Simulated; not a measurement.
# YRbS2, PBE: a self-consistent calculation at fixed positions

Program: an electronic-structure code (development build), plane waves with its own PAW datasets. The cell is strained, with displaced atoms. It was generated, and needn't be a real material.

## Input

Lengths are in Å, energies in eV and positions fractional. Keys for the starting density, mixing and convergence are left out.

```yaml
crystal:
  lattice:
    - [3.946163, 0.016591, 0.004902]
    - [-1.958713, 3.354065, -0.007512]
    - [-1.959069, 1.101497, 7.796657]
  atoms:
    - { symbol: "Y", position: [0.480543, 0.49036, 0.497863] }
    - { symbol: Rb, position: [0.967961, 0.986368, 0.011983] }
    - { symbol: S, position: [0.264132, 0.844114, 0.679162] }
    - { symbol: S, position: [0.75017, 0.179777, 0.310778] }
kpoints:
  mp_grid: { grid: [5, 5, 3], shift: [0.0, 0.0, 0.5] }
magnetization:
  spin_polarized: false
scf:
  occupations: { method: methfessel_paxton, width: 0.0385 }
  lower_state_search: "off"
hamiltonian:
  pseudopotentials: { kind: paw }
  xc: pbe
basis:
  ecutwfc: 420
```

## Result

- Free energy: -8927.0710 eV per cell, -2231.7678 eV per atom (its zero depends on the PAW datasets)
- Energy extrapolated to zero smearing: -8927.0710 eV per cell
- Valence electrons: 32
- k-points at the start of the run: 38
- Spin: not polarised

Electrons near each atom are the smooth valence density's integral over a sphere (radii in Å: Y 1.40, Rb 1.40, S 1.32). The spheres may overlap, only waves up to 11 Å⁻¹ are summed, and the values aren't ionic charges.

| Atom | Electrons |
|---|---|
| Y 1 | 9.00 |
| Rb 2 | 7.49 |
| S 3 | 5.48 |
| S 4 | 5.46 |

Long-wave Fourier components of the smooth valence density, as the integral over the cell of the density times exp(-iG·r), in electrons:

| h k l | d, Å | Re | Im |
|---|---|---|---|
| 0 0 1 | 7.801 | -6.21 | -0.85 |
| 0 0 2 | 3.900 | 6.83 | -0.97 |
| 1 0 0 | 3.381 | -1.47 | 0.25 |
| 1 -1 -1 | 3.354 | -1.58 | 0.61 |
| 0 1 0 | 3.329 | 2.10 | -0.20 |
| 1 0 -1 | 3.279 | 4.63 | 2.34 |
| 1 -1 0 | 3.260 | 4.81 | 0.72 |
| 0 1 1 | 3.229 | 4.16 | 0.75 |
| 1 0 1 | 2.951 | 14.1 | 1.16 |
| 1 -1 -2 | 2.929 | 13.9 | 1.06 |
| 0 1 -1 | 2.919 | 12.0 | 0.54 |
| 1 0 -2 | 2.758 | 2.23 | 0.42 |
| 1 -1 1 | 2.751 | 2.48 | 0.02 |
| 0 1 2 | 2.727 | 0.33 | -0.67 |

This state isn't known to be the ground state.
